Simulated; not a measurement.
# Pt3In, PBE: a self-consistent calculation at fixed positions

Program: an electronic-structure code (development build), plane waves with its own PAW datasets. The cell is a known structure type with other elements put in, at an estimated volume, with no exact symmetry. It was generated, and needn't be a real material.

## Input

Lengths are in Å, energies in eV and positions fractional. Keys for the starting density, mixing and convergence are left out.

```yaml
crystal:
  lattice:
    - [4.03985374, -0.00215155, 0.01834257]
    - [-0.00215155, 4.06004403, 0.01098931]
    - [0.01834257, 0.01098931, 4.00018574]
  atoms:
    - { symbol: Pt, position: [0.52287, 0.484729, 0.0404] }
    - { symbol: Pt, position: [0.993243, 0.494076, 0.460995] }
    - { symbol: Pt, position: [0.523758, 0.00616, 0.498178] }
    - { symbol: In, position: [0.934447, 0.948533, 0.023791] }
kpoints:
  mp_grid: { grid: [5, 5, 5], shift: [0.5, 0.0, 0.5] }
magnetization:
  spin_polarized: false
scf:
  occupations: { method: fermi_dirac }
  lower_state_search: "off"
hamiltonian:
  pseudopotentials: { kind: paw }
  xc: pbe
basis:
  ecutwfc: 420
```

## Result

- Free energy: -43166.9576 eV per cell, -10791.7394 eV per atom (its zero depends on the PAW datasets)
- Energy extrapolated to zero smearing: -43166.9056 eV per cell
- Valence electrons: 67
- k-points at the start of the run: 63
- Spin: not polarised

Electrons near each atom are the smooth valence density's integral over a sphere (radii in Å: Pt 1.40, In 1.40). The spheres may overlap, only waves up to 11 Å⁻¹ are summed, and the values aren't ionic charges.

| Atom | Electrons |
|---|---|
| Pt 1 | 17.15 |
| Pt 2 | 17.11 |
| Pt 3 | 17.09 |
| In 4 | 11.86 |

Long-wave Fourier components of the smooth valence density, as its integral over the cell times exp(-iG·r), in electrons:

| h k l | d, Å | Re | Im |
|---|---|---|---|
| 0 1 0 | 4.060 | -4.57 | 0.68 |
| 1 0 0 | 4.040 | -4.64 | 8.28 |
| 0 0 1 | 4.000 | -4.25 | -8.17 |
| 1 -1 0 | 2.865 | -3.42 | -0.72 |
| 1 1 0 | 2.862 | -4.83 | 5.49 |
| 0 1 1 | 2.857 | -3.54 | 6.05 |
| 1 0 1 | 2.855 | -2.25 | 1.52 |
| 0 1 -1 | 2.842 | -3.52 | -1.87 |
| 1 0 -1 | 2.829 | -4.08 | 3.13 |
| 1 1 1 | 2.339 | 28.3 | 1.96 |
| 1 -1 1 | 2.332 | 28.8 | -2.98 |
| 1 -1 -1 | 2.326 | 29.5 | -1.44 |
| 1 1 -1 | 2.316 | 27.2 | 3.13 |
| 0 2 0 | 2.030 | 23.3 | 4.12 |

This state isn't known to be the ground state.
